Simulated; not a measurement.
# Ag2Cr4Te7S, PBE: a self-consistent calculation at fixed positions

Program: an electronic-structure code (development build), plane waves with its own PAW datasets. The cell is a crystal's, with a point defect. It was generated, and needn't be a real material.

## Input

Lengths are in Å, energies in eV and positions fractional. Keys for the starting density, mixing and convergence are left out.

```yaml
crystal:
  lattice:
    - [0.009343, 5.685051, 5.672218]
    - [5.681887, -0.005668, 5.687229]
    - [5.677912, 5.696088, -0.001694]
  atoms:
    - { symbol: Ag, position: [0.089176, 0.103301, 0.129099] }
    - { symbol: Ag, position: [0.84942, 0.858027, 0.890329] }
    - { symbol: Cr, position: [0.513232, 0.51378, 0.470497] }
    - { symbol: Cr, position: [0.975184, 0.492266, 0.560576] }
    - { symbol: Cr, position: [0.49527, 0.492328, 0.968665] }
    - { symbol: Cr, position: [0.4885, 0.009313, 0.491802] }
    - { symbol: Te, position: [0.25961, 0.260752, 0.250773] }
    - { symbol: Te, position: [0.308616, 0.71021, 0.752622] }
    - { symbol: Te, position: [0.293469, 0.269278, 0.725657] }
    - { symbol: Te, position: [0.769962, 0.295555, 0.728838] }
    - { symbol: S, position: [0.741934, 0.228378, 0.280004] }
    - { symbol: Te, position: [0.724273, 0.720108, 0.755329] }
    - { symbol: Te, position: [0.311242, 0.704327, 0.261842] }
    - { symbol: Te, position: [0.732802, 0.74283, 0.27854] }
kpoints:
  mp_grid: { grid: [3, 3, 3], shift: [0.0, 0.0, 0.5] }
magnetization:
  spin_polarized: false
scf:
  occupations: { method: cold, width: 0.0267 }
  lower_state_search: "off"
hamiltonian:
  pseudopotentials: { kind: paw }
  xc: pbe
total_charge: -1
basis:
  ecutwfc: 420
```

## Result

- Free energy: -78439.0511 eV per cell, -5602.7894 eV per atom (its zero depends on the PAW datasets)
- Energy extrapolated to zero smearing: -78439.0505 eV per cell
- Valence electrons: 213
- k-points at the start of the run: 14
- Spin: not polarised

Electrons near each atom are the smooth valence density's integral over a sphere (radii in Å: Ag 1.40, Cr 1.40, Te 1.40, S 1.32). The spheres may overlap, only waves up to 11 Å⁻¹ are summed, and the values aren't ionic charges.

| Atom | Electrons |
|---|---|
| Ag 1 | 18.18 |
| Ag 2 | 18.15 |
| Cr 3 | 13.50 |
| Cr 4 | 13.50 |
| Cr 5 | 13.61 |
| Cr 6 | 13.11 |
| Te 7 | 14.13 |
| Te 8 | 14.31 |
| Te 9 | 14.16 |
| Te 10 | 14.35 |
| S 11 | 5.26 |
| Te 12 | 14.32 |
| Te 13 | 14.23 |
| Te 14 | 14.23 |

Long-wave Fourier components of the smooth valence density, as its integral over the cell times exp(-iG·r), in electrons:

| h k l | d, Å | Re | Im |
|---|---|---|---|
| 0 1 0 | 6.572 | -17.4 | 10.5 |
| 0 0 1 | 6.566 | -7.15 | 11.6 |
| 1 1 1 | 6.563 | 9.65 | 5.70 |
| 1 0 0 | 6.549 | -18.0 | -0.27 |
| 1 0 1 | 5.693 | -5.58 | -0.22 |
| 1 1 0 | 5.681 | -6.37 | -10.5 |
| 0 1 1 | 5.675 | 9.91 | -10.2 |
| 0 1 -1 | 4.027 | 21.9 | 17.2 |
| 1 1 2 | 4.021 | -21.1 | 11.4 |
| 1 2 1 | 4.020 | -21.9 | -13.2 |
| 1 -1 0 | 4.018 | 42.3 | 10.5 |
| 2 1 1 | 4.015 | -32.6 | -5.46 |
| 1 0 -1 | 4.010 | 38.9 | 0.72 |
| 1 0 2 | 3.434 | -29.4 | -10.5 |

This state isn't known to be the ground state.
